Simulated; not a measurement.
# Rb2Br6V2, a composed functional: a self-consistent calculation at fixed positions

Program: an electronic-structure code (development build), plane waves with its own PAW datasets. The cell is a known structure type with other elements put in, then strained and with its atoms displaced. It was generated, and needn't be a real material.

## Input

Lengths are in Å, energies in eV and positions fractional. Keys for the starting density, mixing and convergence are left out.

```yaml
crystal:
  lattice:
    - [7.211107, 0.159738, -0.04255]
    - [-3.467216, 6.26367, -0.007299]
    - [-0.036118, -0.028006, 6.317098]
  atoms:
    - { symbol: Rb, position: [0.337942, 0.667834, 0.746481] }
    - { symbol: Rb, position: [0.672213, 0.329333, 0.256202] }
    - { symbol: Br, position: [0.165592, 0.324341, 0.252163] }
    - { symbol: Br, position: [0.832617, 0.174025, 0.758081] }
    - { symbol: Br, position: [0.676911, 0.849008, 0.248939] }
    - { symbol: Br, position: [0.844766, 0.676588, 0.746488] }
    - { symbol: Br, position: [0.162919, 0.83874, 0.250845] }
    - { symbol: Br, position: [0.33425, 0.17066, 0.757753] }
    - { symbol: V, position: [0.98969, 0.999955, 0.005727] }
    - { symbol: V, position: [0.997066, 0.00427, 0.495374] }
kpoints:
  mp_grid: { grid: [3, 3, 3], shift: [0.5, 0.5, 0.0] }
magnetization:
  spin_polarized: false
scf:
  occupations: { method: fermi_dirac }
  lower_state_search: "off"
hamiltonian:
  pseudopotentials: { kind: paw }
  xc: { exchange: { rpw86: 0.67, slater: 0.33 }, correlation: vwn5 }
basis:
  ecutwfc: 420
```

## Result

- Free energy: -29263.9213 eV per cell, -2926.3921 eV per atom (its zero depends on the PAW datasets)
- Energy extrapolated to zero smearing: -29263.6514 eV per cell
- Valence electrons: 86
- k-points at the start of the run: 14
- Spin: not polarised

Electrons near each atom are the smooth valence density's integral over a sphere (radii in Å: Rb 1.40, Br 1.40, V 1.40). The spheres may overlap, only waves up to 11 Å⁻¹ are summed, and the values aren't ionic charges.

| Atom | Electrons |
|---|---|
| Rb 1 | 7.43 |
| Rb 2 | 7.43 |
| Br 3 | 6.17 |
| Br 4 | 6.16 |
| Br 5 | 6.18 |
| Br 6 | 6.15 |
| Br 7 | 6.17 |
| Br 8 | 6.13 |
| V 9 | 12.07 |
| V 10 | 12.04 |

Long-wave Fourier components of the smooth valence density, as its integral over the cell times exp(-iG·r), in electrons:

| h k l | d, Å | Re | Im |
|---|---|---|---|
| 1 0 0 | 6.386 | 22.4 | 1.25 |
| 0 1 0 | 6.339 | 22.7 | -0.99 |
| 0 0 1 | 6.317 | -0.07 | -0.74 |
| 1 -1 0 | 6.150 | 21.3 | 1.19 |
| 1 0 -1 | 4.523 | -2.59 | 1.61 |
| 0 1 -1 | 4.494 | 3.24 | 1.51 |
| 1 0 1 | 4.459 | 2.67 | -0.77 |
| 0 1 1 | 4.455 | -2.27 | -1.66 |
| 1 -1 -1 | 4.418 | 2.21 | 1.08 |
| 1 -1 1 | 4.394 | -1.99 | -0.34 |
| 1 1 0 | 3.717 | 21.5 | 1.17 |
| 2 -1 0 | 3.603 | 21.0 | 0.17 |
| 1 -2 0 | 3.577 | 21.0 | 0.92 |
| 1 1 -1 | 3.222 | -0.24 | 1.27 |

This state isn't known to be the ground state.
